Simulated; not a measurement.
# Fe2B2O6, r2SCAN: a self-consistent calculation at fixed positions

Program: an electronic-structure code (development build), plane waves with its own PAW datasets. The cell is strained, with displaced atoms. It was generated, and needn't be a real material.

## Input

Lengths are in Å, energies in eV and positions fractional. Keys for the starting density, mixing and convergence are left out.

```yaml
crystal:
  lattice:
    - [4.579628, -0.021163, 0.030783]
    - [-2.308141, 3.978735, -0.025271]
    - [0.044354, -2.657341, 4.727872]
  atoms:
    - { symbol: Fe, position: [0.003028, 0.989794, 0.985557] }
    - { symbol: Fe, position: [0.492287, 0.995972, 0.509532] }
    - { symbol: B, position: [0.2352, 0.473774, 0.744951] }
    - { symbol: B, position: [0.777595, 0.516147, 0.249644] }
    - { symbol: O, position: [0.534884, 0.514302, 0.757108] }
    - { symbol: O, position: [0.252395, 0.809779, 0.725948] }
    - { symbol: O, position: [0.95729, 0.21626, 0.776502] }
    - { symbol: O, position: [0.432474, 0.495916, 0.245324] }
    - { symbol: O, position: [0.764418, 0.219534, 0.260792] }
    - { symbol: O, position: [0.068193, 0.851691, 0.267232] }
kpoints:
  mp_grid: { grid: [5, 5, 4], shift: [0.5, 0.5, 0.0] }
magnetization:
  spin_polarized: false
scf:
  occupations: { method: fermi_dirac }
  lower_state_search: "off"
hamiltonian:
  pseudopotentials: { kind: paw }
  xc: r2scan
basis:
  ecutwfc: 500
```

## Result

- Free energy: -12697.7743 eV per cell, -1269.7774 eV per atom (its zero depends on the PAW datasets)
- Energy extrapolated to zero smearing: -12697.6401 eV per cell
- Valence electrons: 74
- k-points at the start of the run: 51
- Spin: not polarised

Electrons near each atom are the smooth valence density's integral over a sphere (radii in Å: Fe 1.40, B 1.15, O 0.95). The spheres may overlap, only waves up to 11 Å⁻¹ are summed, and the values aren't ionic charges.

| Atom | Electrons |
|---|---|
| Fe 1 | 16.27 |
| Fe 2 | 16.29 |
| B 3 | 5.46 |
| B 4 | 4.71 |
| O 5 | 5.98 |
| O 6 | 5.82 |
| O 7 | 5.98 |
| O 8 | 5.77 |
| O 9 | 5.88 |
| O 10 | 5.88 |

Long-wave Fourier components of the smooth valence density, as the integral over the cell of the density times exp(-iG·r), in electrons:

| h k l | d, Å | Re | Im |
|---|---|---|---|
| 0 0 1 | 4.721 | -0.55 | 1.91 |
| 0 1 -1 | 3.826 | 0.05 | -1.96 |
| 1 -1 0 | 3.819 | 0.86 | -0.27 |
| 1 0 0 | 3.814 | 0.71 | -2.64 |
| 1 -1 1 | 3.492 | 18.7 | 0.61 |
| 0 1 0 | 3.454 | 18.3 | 0.17 |
| 1 0 -1 | 3.437 | 17.9 | 1.55 |
| 1 0 1 | 2.649 | 25.5 | 0.74 |
| 0 1 -2 | 2.648 | 23.1 | 0.69 |
| 1 -1 -1 | 2.627 | 26.8 | 0.73 |
| 0 0 2 | 2.361 | -4.08 | 2.10 |
| 1 -1 2 | 2.324 | -1.58 | 1.94 |
| 0 1 1 | 2.300 | -1.36 | -0.17 |
| 1 -2 1 | 2.300 | 9.52 | -3.34 |

This state isn't known to be the ground state. Spin polarisation was switched off, and a magnetic state may lie much lower.
